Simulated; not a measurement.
# I3CsAs, PBE: a self-consistent calculation at fixed positions

Program: an electronic-structure code (development build), plane waves with its own PAW datasets. The cell is a known structure type with other elements put in, then strained and with its atoms displaced. It was generated, and needn't be a real material.

## Input

Lengths are in Å, energies in eV and positions fractional. Keys for the starting density, mixing and convergence are left out.

```yaml
crystal:
  lattice:
    - [4.143349, 2.42343, 3.459258]
    - [-4.244112, 2.420644, 3.580228]
    - [-0.052794, -4.755469, 3.459286]
  atoms:
    - { symbol: I, position: [0.533921, 0.007141, 0.493397] }
    - { symbol: I, position: [0.519307, 0.518375, 0.003908] }
    - { symbol: I, position: [0.008431, 0.517516, 0.523486] }
    - { symbol: Cs, position: [0.001771, 0.985099, 0.010824] }
    - { symbol: As, position: [0.512583, 0.512139, 0.519556] }
kpoints:
  mp_grid: { grid: [3, 3, 3], shift: [0.5, 0.0, 0.5] }
magnetization:
  spin_polarized: false
scf:
  occupations: { method: fermi_dirac }
  lower_state_search: "off"
hamiltonian:
  pseudopotentials: { kind: paw }
  xc: pbe
basis:
  ecutwfc: 420
```

## Result

- Free energy: -33068.9305 eV per cell, -6613.7861 eV per atom (its zero depends on the PAW datasets)
- Energy extrapolated to zero smearing: -33068.8977 eV per cell
- Valence electrons: 75
- k-points at the start of the run: 14
- Spin: not polarised

Electrons near each atom are the smooth valence density's integral over a sphere (radii in Å: I 1.40, Cs 1.40, As 1.40). The spheres may overlap, only waves up to 11 Å⁻¹ are summed, and the values aren't ionic charges.

| Atom | Electrons |
|---|---|
| I 1 | 15.03 |
| I 2 | 15.07 |
| I 3 | 15.06 |
| Cs 4 | 6.67 |
| As 5 | 13.63 |

Long-wave Fourier components of the smooth valence density, as its integral over the cell times exp(-iG·r), in electrons:

| h k l | d, Å | Re | Im |
|---|---|---|---|
| 0 1 0 | 6.053 | -21.3 | 4.29 |
| 1 0 0 | 5.915 | -20.8 | 5.05 |
| 0 0 1 | 5.878 | -21.0 | 2.35 |
| 0 1 1 | 4.283 | 3.47 | -3.66 |
| 1 1 0 | 4.270 | 4.06 | 0.95 |
| 1 -1 0 | 4.192 | 4.10 | 0.80 |
| 1 0 1 | 4.182 | 3.79 | -0.51 |
| 1 0 -1 | 4.157 | 3.51 | -2.36 |
| 0 1 -1 | 4.154 | 3.92 | 4.05 |
| 1 1 1 | 3.498 | 26.4 | -5.83 |
| 1 -1 -1 | 3.441 | 26.4 | -1.28 |
| 1 1 -1 | 3.413 | 25.8 | -4.92 |
| 1 -1 1 | 3.386 | 26.3 | -2.05 |
| 0 2 0 | 3.027 | 42.9 | -6.43 |

This state isn't known to be the ground state.
